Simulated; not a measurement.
# Mg2Mo2N4, PBE with spin-orbit coupling: a self-consistent calculation at fixed positions

Program: an electronic-structure code (development build), plane waves with its own PAW datasets. The cell is strained, with displaced atoms. It was generated, and needn't be a real material.

## Input

Lengths are in Å, energies in eV and positions fractional. Keys for the starting density, mixing and convergence are left out.

```yaml
crystal:
  lattice:
    - [2.968618, -0.025103, 0.051647]
    - [-1.506043, 2.507123, -0.032461]
    - [0.187197, -0.027779, 10.930674]
  atoms:
    - { symbol: Mg, position: [0.988675, 0.076568, 0.993686] }
    - { symbol: Mg, position: [0.070127, 0.089316, 0.490977] }
    - { symbol: Mo, position: [0.273845, 0.621104, 0.730429], spin: 2, spin_axis: [0.01712, -0.00254, 0.99985] }
    - { symbol: Mo, position: [0.606474, 0.253623, 0.263971], spin: 2, spin_axis: [0.01712, -0.00254, 0.99985] }
    - { symbol: "N", position: [0.339627, 0.620291, 0.119745] }
    - { symbol: "N", position: [0.656359, 0.268592, 0.616265] }
    - { symbol: "N", position: [0.352103, 0.702083, 0.38024] }
    - { symbol: "N", position: [0.677778, 0.389113, 0.856265] }
kpoints:
  mp_grid: { grid: [7, 7, 2], shift: [0.0, 0.0, 0.0] }
magnetization:
  noncollinear: true
  spin_orbit: true
scf:
  occupations: { method: fermi_dirac, width: 0.028 }
hamiltonian:
  pseudopotentials: { kind: paw_fr }
  xc: pbe
basis:
  ecutwfc: 420
```

## Result

- Free energy: -15302.5706 eV per cell, -1912.8213 eV per atom (its zero depends on the PAW datasets)
- Energy extrapolated to zero smearing: -15302.5700 eV per cell
- Valence electrons: 68
- k-points at the start of the run: 98
- Spin: spinor wavefunctions, with every site's spin moment under 0.01 μB

Electrons near each atom are the smooth valence density's integral over a sphere (radii in Å: Mg 1.40, Mo 1.40, N 1.02). The spheres may overlap, only waves up to 11 Å⁻¹ are summed, and the values aren't ionic charges.

| Atom | Electrons |
|---|---|
| Mg 1 | 9.58 |
| Mg 2 | 10.01 |
| Mo 3 | 13.19 |
| Mo 4 | 13.07 |
| N 5 | 4.83 |
| N 6 | 5.08 |
| N 7 | 5.16 |
| N 8 | 4.93 |

Long-wave Fourier components of the smooth valence density, as the integral over the cell of the density times exp(-iG·r), in electrons:

| h k l | d, Å | Re | Im |
|---|---|---|---|
| 0 0 1 | 10.926 | -3.39 | 0.22 |
| 0 0 2 | 5.463 | -4.85 | 0.76 |
| 0 0 3 | 3.642 | 4.35 | -1.32 |
| 0 0 4 | 2.731 | 13.7 | 1.34 |
| 1 -1 0 | 2.569 | -0.61 | 4.97 |
| 1 0 0 | 2.531 | 0.46 | -4.40 |
| 1 -1 1 | 2.519 | -1.12 | 2.01 |
| 0 1 0 | 2.494 | 1.28 | -8.40 |
| 1 -1 -1 | 2.483 | 4.97 | 2.92 |
| 1 0 1 | 2.481 | 4.48 | 7.36 |
| 1 0 -1 | 2.451 | -1.01 | -0.49 |
| 0 1 -1 | 2.434 | 2.49 | 5.06 |
| 0 1 1 | 2.429 | -4.85 | -3.31 |
| 1 -1 2 | 2.354 | 20.6 | 6.44 |

This state isn't known to be the ground state.
